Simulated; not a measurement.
# Ru2LiO6Ag3, r2SCAN: a self-consistent calculation at fixed positions

Program: an electronic-structure code (development build), plane waves with its own PAW datasets. The cell is strained, with displaced atoms. It was generated, and needn't be a real material.

## Input

Lengths are in Å, energies in eV and positions fractional. Keys for the starting density, mixing and convergence are left out.

```yaml
crystal:
  lattice:
    - [2.543386, 4.503814, 0.020481]
    - [2.594888, -4.533601, -0.045734]
    - [1.768596, -0.056118, -6.277076]
  atoms:
    - { symbol: Ru, position: [0.344208, 0.684694, 0.008544] }
    - { symbol: Ru, position: [0.656681, 0.344746, 0.993397] }
    - { symbol: Li, position: [0.000646, 0.003783, 0.002286] }
    - { symbol: O, position: [0.387693, 0.378675, 0.868562] }
    - { symbol: O, position: [0.640043, 0.624354, 0.153163] }
    - { symbol: O, position: [0.745918, 0.069452, 0.834592] }
    - { symbol: O, position: [0.927302, 0.276481, 0.164674] }
    - { symbol: O, position: [0.284521, 0.923081, 0.146714] }
    - { symbol: O, position: [0.091495, 0.751676, 0.841612] }
    - { symbol: Ag, position: [0.83734, 0.176352, 0.499401] }
    - { symbol: Ag, position: [0.193383, 0.824043, 0.486766] }
    - { symbol: Ag, position: [0.492822, 0.496338, 0.503193] }
kpoints:
  mp_grid: { grid: [4, 4, 3], shift: [0.5, 0.5, 0.5] }
magnetization:
  spin_polarized: false
scf:
  occupations: { method: fermi_dirac }
  lower_state_search: "off"
hamiltonian:
  pseudopotentials: { kind: paw }
  xc: r2scan
basis:
  ecutwfc: 500
```

## Result

- Free energy: -38203.2278 eV per cell, -3183.6023 eV per atom (its zero depends on the PAW datasets)
- Energy extrapolated to zero smearing: -38203.0599 eV per cell
- Valence electrons: 128
- k-points at the start of the run: 24
- Spin: not polarised

Electrons near each atom are the smooth valence density's integral over a sphere (radii in Å: Ru 1.40, Li 1.40, O 0.95, Ag 1.40). The spheres may overlap, only waves up to 11 Å⁻¹ are summed, and the values aren't ionic charges.

| Atom | Electrons |
|---|---|
| Ru 1 | 16.03 |
| Ru 2 | 15.94 |
| Li 3 | 4.28 |
| O 4 | 5.82 |
| O 5 | 5.73 |
| O 6 | 5.69 |
| O 7 | 5.69 |
| O 8 | 5.84 |
| O 9 | 5.69 |
| Ag 10 | 18.11 |
| Ag 11 | 18.03 |
| Ag 12 | 17.98 |

Long-wave Fourier components of the smooth valence density, as the integral over the cell of the density times exp(-iG·r), in electrons:

| h k l | d, Å | Re | Im |
|---|---|---|---|
| 0 0 1 | 6.268 | -1.52 | -1.57 |
| 1 -1 0 | 4.518 | -13.5 | 0.93 |
| 0 1 0 | 4.347 | -9.88 | 1.01 |
| 1 0 0 | 4.321 | -12.6 | -1.67 |
| 0 1 1 | 4.081 | -4.59 | 2.17 |
| 1 0 1 | 4.026 | -9.69 | 0.73 |
| 1 -1 -1 | 3.691 | -4.84 | -5.26 |
| 1 -1 1 | 3.640 | -4.68 | -1.90 |
| 1 0 -1 | 3.222 | -7.57 | 1.44 |
| 0 1 -1 | 3.216 | -8.46 | 0.85 |
| 0 0 2 | 3.134 | 50.8 | 1.47 |
| 0 1 2 | 2.910 | -8.16 | 1.72 |
| 1 0 2 | 2.877 | -9.45 | -1.91 |
| 1 -1 -2 | 2.593 | -8.60 | 0.45 |

This state isn't known to be the ground state.
